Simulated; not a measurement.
# HgSe4Cd, a composed functional: a self-consistent calculation at fixed positions

Program: an electronic-structure code (development build), plane waves with its own PAW datasets. The cell is a known structure type with other elements put in, at an estimated volume. It was generated, and needn't be a real material.

## Input

Lengths are in Å, energies in eV and positions fractional. Keys for the starting density, mixing and convergence are left out.

```yaml
crystal:
  lattice:
    - [0.0, 0.0, 4.487395]
    - [5.948648, -5.948648, 2.243697]
    - [5.948648, 5.948648, -2.243697]
  atoms:
    - { symbol: Hg, position: [0.0, 0.0, 0.0] }
    - { symbol: Se, position: [0.424, 0.014, 0.282] }
    - { symbol: Se, position: [0.562, 0.282, 0.986] }
    - { symbol: Se, position: [0.156, 0.986, 0.718] }
    - { symbol: Se, position: [0.858, 0.718, 0.014] }
    - { symbol: Cd, position: [0.75, 0.5, 0.5] }
kpoints:
  mp_grid: { grid: [4, 2, 2], shift: [0.5, 0.5, 0.5] }
magnetization:
  spin_polarized: false
scf:
  occupations: { method: fermi_dirac }
  lower_state_search: "off"
hamiltonian:
  pseudopotentials: { kind: paw }
  xc: { exchange: { pbe: 0.72, b88: 0.28 }, correlation: pbesol }
basis:
  ecutwfc: 420
```

## Result

- Free energy: -44018.1847 eV per cell, -7336.3641 eV per atom (its zero depends on the PAW datasets)
- Energy extrapolated to zero smearing: -44017.8951 eV per cell
- Valence electrons: 104
- k-points at the start of the run: 8
- Spin: not polarised

Electrons near each atom are the smooth valence density's integral over a sphere (radii in Å: Hg 1.40, Se 1.40, Cd 1.40). The spheres may overlap, only waves up to 11 Å⁻¹ are summed, and the values aren't ionic charges.

| Atom | Electrons |
|---|---|
| Hg 1 | 18.50 |
| Se 2 | 14.58 |
| Se 3 | 14.58 |
| Se 4 | 14.58 |
| Se 5 | 14.58 |
| Cd 6 | 18.52 |

Long-wave Fourier components of the smooth valence density, as its integral over the cell times exp(-iG·r), in electrons:

| h k l | d, Å | Re | Im |
|---|---|---|---|
| 0 0 1 | 8.413 | 23.9 | 0.00 |
| 0 1 0 | 8.413 | 23.9 | 0.00 |
| 0 1 1 | 5.949 | 23.8 | 0.00 |
| 0 1 -1 | 5.949 | 23.8 | 0.00 |
| 0 0 2 | 4.206 | 33.0 | 0.00 |
| 0 2 0 | 4.206 | 33.0 | 0.00 |
| 1 0 0 | 4.199 | 7.32 | 14.3 |
| 1 0 -1 | 4.199 | 7.32 | -14.3 |
| 1 1 0 | 4.199 | 7.32 | -14.3 |
| 1 1 -1 | 4.199 | 7.32 | 14.3 |
| 0 1 2 | 3.762 | -23.0 | 0.00 |
| 0 1 -2 | 3.762 | -33.0 | 0.00 |
| 0 2 1 | 3.762 | -33.0 | 0.00 |
| 0 2 -1 | 3.762 | -23.0 | 0.00 |

This state isn't known to be the ground state.
